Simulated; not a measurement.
# Ga2Na2As4K4, PBE: a self-consistent calculation at fixed positions

Program: an electronic-structure code (development build), plane waves with its own PAW datasets. The cell matches entry 8104487 of the Crystallography Open Database, at 1.011 times its volume per atom.

## Input

Lengths are in Å, energies in eV and positions fractional. Keys for the starting density, mixing and convergence are left out.

```yaml
crystal:
  lattice:
    - [0.0, 0.0, 6.596946]
    - [6.757013, 0.0, 0.0]
    - [3.378506, 7.430747, -3.298473]
  atoms:
    - { symbol: Ga, position: [0.75, 0.5, 1.0] }
    - { symbol: Ga, position: [0.25, 0.5, 0.0] }
    - { symbol: Na, position: [0.25, 0.0, 0.0] }
    - { symbol: Na, position: [0.75, 0.0, 0.0] }
    - { symbol: As, position: [0.59463, 0.60684, 0.18926] }
    - { symbol: As, position: [0.40537, 0.39316, 0.81074] }
    - { symbol: As, position: [0.90537, 0.7961, 0.81074] }
    - { symbol: As, position: [0.09463, 0.2039, 0.18926] }
    - { symbol: K, position: [0.82584, 0.41583, 0.65168] }
    - { symbol: K, position: [0.17416, 0.58417, 0.34832] }
    - { symbol: K, position: [0.67416, 0.06751, 0.34832] }
    - { symbol: K, position: [0.32584, 0.93249, 0.65168] }
kpoints:
  mp_grid: { grid: [3, 3, 3], shift: [0.0, 0.0, 0.5] }
magnetization:
  spin_polarized: false
scf:
  occupations: { method: fermi_dirac }
  lower_state_search: "off"
hamiltonian:
  pseudopotentials: { kind: paw }
  xc: pbe
basis:
  ecutwfc: 420
```

## Result

- Free energy: -36120.6193 eV per cell, -3010.0516 eV per atom (its zero depends on the PAW datasets)
- Energy extrapolated to zero smearing: -36120.6184 eV per cell
- Valence electrons: 140
- k-points at the start of the run: 8
- Spin: not polarised

Electrons near each atom are the smooth valence density's integral over a sphere (radii in Å: Ga 1.40, Na 1.40, As 1.40, K 1.40). The spheres may overlap, only waves up to 11 Å⁻¹ are summed, and the values aren't ionic charges.

| Atom | Electrons |
|---|---|
| Ga 1 | 12.03 |
| Ga 2 | 12.03 |
| Na 3 | 8.34 |
| Na 4 | 8.34 |
| As 5 | 14.10 |
| As 6 | 14.10 |
| As 7 | 14.10 |
| As 8 | 14.10 |
| K 9 | 7.83 |
| K 10 | 7.83 |
| K 11 | 7.83 |
| K 12 | 7.83 |

Long-wave Fourier components of the smooth valence density, as its integral over the cell times exp(-iG·r), in electrons:

| h k l | d, Å | Re | Im |
|---|---|---|---|
| 0 0 1 | 7.431 | 43.6 | 0.00 |
| 0 1 0 | 6.151 | -19.9 | 0.00 |
| 0 1 1 | 6.151 | -19.9 | 0.00 |
| 0 1 2 | 3.995 | -3.87 | 0.00 |
| 0 1 -1 | 3.995 | -3.87 | 0.00 |
| 1 1 1 | 3.984 | -22.0 | 0.00 |
| 1 1 -1 | 3.984 | 22.0 | 0.00 |
| 1 -1 0 | 3.984 | 22.0 | 0.00 |
| 1 -1 -2 | 3.984 | -22.0 | 0.00 |
| 0 0 2 | 3.715 | -6.66 | 0.00 |
| 0 2 1 | 3.378 | -24.7 | 0.00 |
| 2 0 -1 | 3.299 | 32.3 | 0.00 |
| 0 2 0 | 3.075 | 31.1 | 0.00 |
| 0 2 2 | 3.075 | 31.1 | 0.00 |

This state isn't known to be the ground state.
